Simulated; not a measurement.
# Ca2Ni2Ga4, a composed functional: a self-consistent calculation at fixed positions

Program: an electronic-structure code (development build), plane waves with its own PAW datasets. The cell is strained, with displaced atoms. It was generated, and needn't be a real material.

## Input

Lengths are in Å, energies in eV and positions fractional. Keys for the starting density, mixing and convergence are left out.

```yaml
crystal:
  lattice:
    - [3.977879, -0.041384, -0.018045]
    - [2.041789, -5.095559, -0.092649]
    - [0.030948, -0.112308, -6.946023]
  atoms:
    - { symbol: Ca, position: [0.441051, 0.100206, 0.260737] }
    - { symbol: Ca, position: [0.565421, 0.888762, 0.721123] }
    - { symbol: Ni, position: [0.235129, 0.460737, 0.770802] }
    - { symbol: Ni, position: [0.755725, 0.526175, 0.227897] }
    - { symbol: Ga, position: [0.191225, 0.665983, 0.444932] }
    - { symbol: Ga, position: [0.803798, 0.366003, 0.940417] }
    - { symbol: Ga, position: [0.819104, 0.317137, 0.581535] }
    - { symbol: Ga, position: [0.110669, 0.683384, 0.053163] }
kpoints:
  mp_grid: { grid: [5, 4, 3], shift: [0.5, 0.0, 0.5] }
magnetization:
  spin_polarized: false
scf:
  occupations: { method: fermi_dirac, width: 0.034 }
  lower_state_search: "off"
hamiltonian:
  pseudopotentials: { kind: paw }
  xc: { exchange: { rpbe: 0.77, b88: 0.23 }, correlation: lda }
basis:
  ecutwfc: 420
```

## Result

- Free energy: -30734.9823 eV per cell, -3841.8728 eV per atom (its zero depends on the PAW datasets)
- Energy extrapolated to zero smearing: -30734.9768 eV per cell
- Valence electrons: 108
- k-points at the start of the run: 31
- Spin: not polarised

Electrons near each atom are the smooth valence density's integral over a sphere (radii in Å: Ca 1.40, Ni 1.38, Ga 1.40). The spheres may overlap, only waves up to 11 Å⁻¹ are summed, and the values aren't ionic charges.

| Atom | Electrons |
|---|---|
| Ca 1 | 8.55 |
| Ca 2 | 8.58 |
| Ni 3 | 18.06 |
| Ni 4 | 17.99 |
| Ga 5 | 12.19 |
| Ga 6 | 12.52 |
| Ga 7 | 12.25 |
| Ga 8 | 12.35 |

Long-wave Fourier components of the smooth valence density, as its integral over the cell times exp(-iG·r), in electrons:

| h k l | d, Å | Re | Im |
|---|---|---|---|
| 0 0 1 | 6.943 | 3.18 | 2.17 |
| 0 1 0 | 5.072 | -41.9 | 0.46 |
| 0 1 1 | 4.160 | 4.20 | -0.71 |
| 0 1 -1 | 4.034 | -18.6 | 2.51 |
| 1 1 0 | 3.729 | 0.02 | 0.42 |
| 1 0 0 | 3.677 | 8.93 | 3.13 |
| 0 0 2 | 3.471 | -12.7 | -3.20 |
| 1 1 1 | 3.313 | -15.8 | 0.30 |
| 1 1 -1 | 3.258 | 7.92 | 0.10 |
| 1 0 -1 | 3.255 | -6.36 | 2.76 |
| 1 0 1 | 3.244 | 15.8 | 3.81 |
| 0 1 2 | 2.909 | 5.33 | 2.00 |
| 0 1 -2 | 2.822 | 3.75 | 6.25 |
| 1 2 0 | 2.603 | -27.0 | 0.51 |

This state isn't known to be the ground state.
